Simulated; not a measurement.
# ErF3, r2SCAN with spin-orbit coupling: a self-consistent calculation at fixed positions

Program: an electronic-structure code (development build), plane waves with its own PAW datasets. The cell is a known structure type with other elements put in, at an estimated volume. It was generated, and needn't be a real material.

## Input

Lengths are in Å, energies in eV and positions fractional. Keys for the starting density, mixing and convergence are left out.

```yaml
crystal:
  lattice:
    - [4.215688, 0.0, 0.0]
    - [0.031267, 4.215573, 0.0]
    - [0.031267, 0.031036, 4.215458]
  atoms:
    - { symbol: Er, position: [0.0, 0.0, 0.0], spin: 3, spin_axis: [0.00742, 0.00736, 0.99995] }
    - { symbol: F, position: [0.5, 0.275, 0.725] }
    - { symbol: F, position: [0.725, 0.5, 0.275] }
    - { symbol: F, position: [0.275, 0.725, 0.5] }
kpoints:
  mp_grid: { grid: [4, 4, 4], shift: [0.5, 0.5, 0.5] }
magnetization:
  noncollinear: true
  spin_orbit: true
scf:
  occupations: { method: gaussian, width: 0.1122 }
hamiltonian:
  pseudopotentials: { kind: paw_fr }
  xc: r2scan
basis:
  ecutwfc: 500
```

## Result

- Free energy: -14509.0863 eV per cell, -3627.2716 eV per atom (its zero depends on the PAW datasets)
- Energy extrapolated to zero smearing: -14509.0862 eV per cell
- Valence electrons: 43
- k-points at the start of the run: 64
- Spin: spinor wavefunctions
- Total spin moment of the cell: about (0.0, 0.0, 3.0) μB

Electrons near each atom are the smooth valence density's integral over a sphere (radii in Å: Er 1.40, F 0.96). The spheres may overlap, only waves up to 11 Å⁻¹ are summed, and the values aren't ionic charges. The spin moments are the program's own, under a smooth weight round each atom that overlaps its neighbours', so an atom can show some of a neighbour's spin and they needn't add up to the total.

| Atom | Electrons | Spin moment (x, y, z), μB |
|---|---|---|
| Er 1 | 19.29 | 0.02, 0.02, 2.80 |
| F 2 | 6.63 | 0.00, 0.00, 0.02 |
| F 3 | 6.63 | 0.00, 0.00, 0.02 |
| F 4 | 6.63 | 0.00, 0.00, 0.03 |

Long-wave Fourier components of the smooth valence density, as the integral over the cell of the density times exp(-iG·r), in electrons:

| h k l | d, Å | Re | Im |
|---|---|---|---|
| 0 1 0 | 4.215 | 8.51 | 0.00 |
| 0 0 1 | 4.215 | 8.51 | 0.00 |
| 1 0 0 | 4.215 | 8.51 | 0.00 |
| 0 1 1 | 2.992 | 21.5 | 0.00 |
| 1 1 0 | 2.992 | 21.5 | 0.00 |
| 1 0 1 | 2.992 | 21.5 | 0.00 |
| 0 1 -1 | 2.970 | 10.6 | -9.35 |
| 1 -1 0 | 2.970 | 10.6 | -9.35 |
| 1 0 -1 | 2.970 | 10.6 | 9.35 |
| 1 1 1 | 2.452 | -1.93 | 0.00 |
| 1 -1 -1 | 2.428 | 16.8 | 0.00 |
| 1 -1 1 | 2.428 | 16.8 | 0.00 |
| 1 1 -1 | 2.428 | 16.8 | 0.00 |
| 0 2 0 | 2.108 | 7.00 | 0.01 |

This state isn't known to be the ground state. An open f shell has many self-consistent states, and a run often ends in a higher one.
